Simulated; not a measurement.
# As2Fe2S6, a composed functional: a self-consistent calculation at fixed positions

Program: an electronic-structure code (development build), plane waves with its own PAW datasets. The cell is a known structure type with other elements put in, then strained and with its atoms displaced. It was generated, and needn't be a real material.

## Input

Lengths are in Å, energies in eV and positions fractional. Keys for the starting density, mixing and convergence are left out.

```yaml
crystal:
  lattice:
    - [6.177103, -0.011207, -0.030829]
    - [3.098259, -5.228174, -0.076823]
    - [2.118179, -0.08107, -6.773027]
  atoms:
    - { symbol: As, position: [0.038459, 0.045777, 0.846299] }
    - { symbol: As, position: [0.927724, 0.024927, 0.182244] }
    - { symbol: Fe, position: [0.344315, 0.32002, 0.997222] }
    - { symbol: Fe, position: [0.669753, 0.6516, 0.973277] }
    - { symbol: S, position: [0.760763, 0.97874, 0.787848] }
    - { symbol: S, position: [0.254295, 0.024189, 0.238799] }
    - { symbol: S, position: [0.440366, 0.630924, 0.7419] }
    - { symbol: S, position: [0.95153, 0.659526, 0.252231] }
    - { symbol: S, position: [0.524046, 0.391582, 0.253676] }
    - { symbol: S, position: [0.101052, 0.320436, 0.746366] }
kpoints:
  mp_grid: { grid: [4, 4, 3], shift: [0.0, 0.5, 0.0] }
magnetization:
  spin_polarized: false
scf:
  occupations: { method: fermi_dirac }
  lower_state_search: "off"
hamiltonian:
  pseudopotentials: { kind: paw }
  xc: { exchange: rpbe, correlation: pbe }
basis:
  ecutwfc: 420
```

## Result

- Free energy: -24124.1956 eV per cell, -2412.4196 eV per atom (its zero depends on the PAW datasets)
- Energy extrapolated to zero smearing: -24124.0535 eV per cell
- Valence electrons: 98
- k-points at the start of the run: 24
- Spin: not polarised

Electrons near each atom are the smooth valence density's integral over a sphere (radii in Å: As 1.40, Fe 1.40, S 1.32). The spheres may overlap, only waves up to 11 Å⁻¹ are summed, and the values aren't ionic charges.

| Atom | Electrons |
|---|---|
| As 1 | 14.99 |
| As 2 | 14.60 |
| Fe 3 | 15.31 |
| Fe 4 | 15.22 |
| S 5 | 5.43 |
| S 6 | 5.33 |
| S 7 | 5.14 |
| S 8 | 5.32 |
| S 9 | 5.18 |
| S 10 | 5.72 |

Long-wave Fourier components of the smooth valence density, as its integral over the cell times exp(-iG·r), in electrons:

| h k l | d, Å | Re | Im |
|---|---|---|---|
| 0 0 1 | 6.761 | 43.6 | 1.39 |
| 0 1 0 | 5.221 | 8.59 | -6.68 |
| 1 0 0 | 5.135 | 8.48 | 0.87 |
| 1 1 0 | 5.120 | 9.19 | -2.13 |
| 1 1 1 | 4.761 | 8.56 | -4.58 |
| 1 0 1 | 4.703 | 0.57 | 0.28 |
| 0 1 1 | 4.180 | -0.55 | -5.98 |
| 0 1 -1 | 4.087 | -0.35 | -2.04 |
| 1 0 -1 | 3.667 | -5.53 | 2.92 |
| 1 1 -1 | 3.629 | -11.7 | 1.07 |
| 0 0 2 | 3.381 | -5.16 | 7.18 |
| 1 1 2 | 3.264 | -11.9 | -1.62 |
| 1 0 2 | 3.223 | -20.6 | 0.08 |
| 2 1 1 | 3.059 | 41.5 | -0.13 |

This state isn't known to be the ground state.
